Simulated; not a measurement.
# Ga7Ni2Ho2, PBE: a self-consistent calculation at fixed positions

Program: an electronic-structure code (development build), plane waves with its own PAW datasets. The cell is a crystal's, with a point defect. It was generated, and needn't be a real material.

## Input

Lengths are in Å, energies in eV and positions fractional. Keys for the starting density, mixing and convergence are left out.

```yaml
crystal:
  lattice:
    - [3.988158, -0.061329, 0.020119]
    - [2.108777, -7.504592, 0.13257]
    - [-0.032489, 0.105783, -6.28466]
  atoms:
    - { symbol: Ga, position: [0.528507, 0.980031, 0.02611] }
    - { symbol: Ga, position: [0.480274, 0.016413, 0.486829] }
    - { symbol: Ga, position: [0.308502, 0.384045, 0.947677] }
    - { symbol: Ga, position: [0.66872, 0.610888, 0.433817] }
    - { symbol: Ga, position: [0.717525, 0.645954, 0.020392] }
    - { symbol: Ni, position: [0.742004, 0.449992, 0.737653] }
    - { symbol: Ni, position: [0.245967, 0.554689, 0.270783] }
    - { symbol: Ho, position: [0.113443, 0.761806, 0.738668] }
    - { symbol: Ho, position: [0.866836, 0.229742, 0.273188] }
    - { symbol: Ga, position: [0.923198, 0.140195, 0.721289] }
    - { symbol: Ga, position: [0.112282, 0.846982, 0.255469] }
kpoints:
  mp_grid: { grid: [5, 3, 3], shift: [0.5, 0.0, 0.5] }
magnetization:
  spin_polarized: false
scf:
  occupations: { method: fermi_dirac }
  lower_state_search: "off"
hamiltonian:
  pseudopotentials: { kind: paw }
  xc: pbe
basis:
  ecutwfc: 420
```

## Result

- Free energy: -60797.7596 eV per cell, -5527.0691 eV per atom (its zero depends on the PAW datasets)
- Energy extrapolated to zero smearing: -60797.0757 eV per cell
- Valence electrons: 169
- k-points at the start of the run: 23
- Spin: not polarised

Electrons near each atom are the smooth valence density's integral over a sphere (radii in Å: Ga 1.40, Ni 1.38, Ho 1.40). The spheres may overlap, only waves up to 11 Å⁻¹ are summed, and the values aren't ionic charges.

| Atom | Electrons |
|---|---|
| Ga 1 | 12.09 |
| Ga 2 | 12.11 |
| Ga 3 | 12.18 |
| Ga 4 | 12.57 |
| Ga 5 | 12.39 |
| Ni 6 | 17.89 |
| Ni 7 | 18.11 |
| Ho 8 | 19.12 |
| Ho 9 | 19.02 |
| Ga 10 | 12.14 |
| Ga 11 | 12.37 |

Long-wave Fourier components of the smooth valence density, as its integral over the cell times exp(-iG·r), in electrons:

| h k l | d, Å | Re | Im |
|---|---|---|---|
| 0 1 0 | 7.468 | -15.6 | 10.8 |
| 0 0 1 | 6.282 | 1.84 | -5.25 |
| 0 1 -1 | 4.887 | -5.68 | 1.56 |
| 0 1 1 | 4.731 | -5.38 | -1.70 |
| 1 1 0 | 3.881 | 20.9 | -6.89 |
| 1 0 0 | 3.823 | 7.85 | 9.41 |
| 0 2 0 | 3.734 | 7.96 | -12.0 |
| 1 1 -1 | 3.329 | -20.0 | 9.68 |
| 1 1 1 | 3.276 | -5.99 | 12.1 |
| 1 0 -1 | 3.267 | 6.63 | -9.16 |
| 1 0 1 | 3.265 | -15.9 | 0.05 |
| 0 2 -1 | 3.257 | 10.7 | 15.6 |
| 0 2 1 | 3.164 | -14.5 | 14.0 |
| 1 2 0 | 3.159 | -20.8 | -0.97 |

This state isn't known to be the ground state.
